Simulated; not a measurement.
# CaK2C2O6, r2SCAN: a self-consistent calculation at fixed positions

Program: an electronic-structure code (development build), plane waves with its own PAW datasets. The cell is strained, with displaced atoms. It was generated, and needn't be a real material.

## Input

Lengths are in Å, energies in eV and positions fractional. Keys for the starting density, mixing and convergence are left out.

```yaml
crystal:
  lattice:
    - [2.589645, 4.497449, -0.077172]
    - [-2.837126, 4.640332, -0.005202]
    - [0.001694, -3.09932, 5.870322]
  atoms:
    - { symbol: Ca, position: [0.001134, 0.004537, 0.0018] }
    - { symbol: K, position: [0.206136, 0.212063, 0.637194] }
    - { symbol: K, position: [0.787958, 0.785189, 0.360215] }
    - { symbol: C, position: [0.583437, 0.591998, 0.759589] }
    - { symbol: C, position: [0.409085, 0.410434, 0.233061] }
    - { symbol: O, position: [0.721174, 0.309888, 0.755171] }
    - { symbol: O, position: [0.72257, 0.724219, 0.75371] }
    - { symbol: O, position: [0.316522, 0.721335, 0.759453] }
    - { symbol: O, position: [0.276365, 0.689377, 0.240684] }
    - { symbol: O, position: [0.69386, 0.280465, 0.243113] }
    - { symbol: O, position: [0.268445, 0.273803, 0.238838] }
kpoints:
  mp_grid: { grid: [4, 4, 3], shift: [0.5, 0.0, 0.0] }
magnetization:
  spin_polarized: false
scf:
  occupations: { method: fermi_dirac }
  lower_state_search: "off"
hamiltonian:
  pseudopotentials: { kind: paw }
  xc: r2scan
basis:
  ecutwfc: 500
```

## Result

- Free energy: -8829.3817 eV per cell, -802.6711 eV per atom (its zero depends on the PAW datasets)
- Energy extrapolated to zero smearing: -8829.3817 eV per cell
- Valence electrons: 72
- k-points at the start of the run: 24
- Spin: not polarised

Electrons near each atom are the smooth valence density's integral over a sphere (radii in Å: Ca 1.40, K 1.40, C 1.06, O 0.95). The spheres may overlap, only waves up to 11 Å⁻¹ are summed, and the values aren't ionic charges.

| Atom | Electrons |
|---|---|
| Ca 1 | 8.63 |
| K 2 | 7.88 |
| K 3 | 7.88 |
| C 4 | 6.18 |
| C 5 | 5.84 |
| O 6 | 5.93 |
| O 7 | 6.05 |
| O 8 | 6.11 |
| O 9 | 5.95 |
| O 10 | 6.01 |
| O 11 | 6.01 |

Long-wave Fourier components of the smooth valence density, as its integral over the cell times exp(-iG·r), in electrons:

| h k l | d, Å | Re | Im |
|---|---|---|---|
| 0 0 1 | 5.840 | 0.72 | -0.12 |
| 0 1 0 | 4.623 | -1.96 | -0.17 |
| 1 1 -1 | 4.437 | -1.54 | -0.08 |
| 1 0 0 | 4.372 | -1.44 | 0.02 |
| 0 1 -1 | 4.167 | 8.66 | -0.24 |
| 1 0 -1 | 4.096 | 8.50 | 0.15 |
| 1 1 0 | 4.016 | 8.51 | -1.15 |
| 0 1 1 | 3.251 | -0.32 | -0.20 |
| 1 1 -2 | 3.191 | 0.04 | 0.32 |
| 1 0 1 | 3.106 | -0.54 | -1.09 |
| 0 0 2 | 2.920 | -26.7 | -0.84 |
| 1 0 -2 | 2.822 | 24.3 | -0.10 |
| 0 1 -2 | 2.806 | 24.5 | -0.42 |
| 1 1 1 | 2.754 | 23.6 | 0.27 |

This state isn't known to be the ground state.
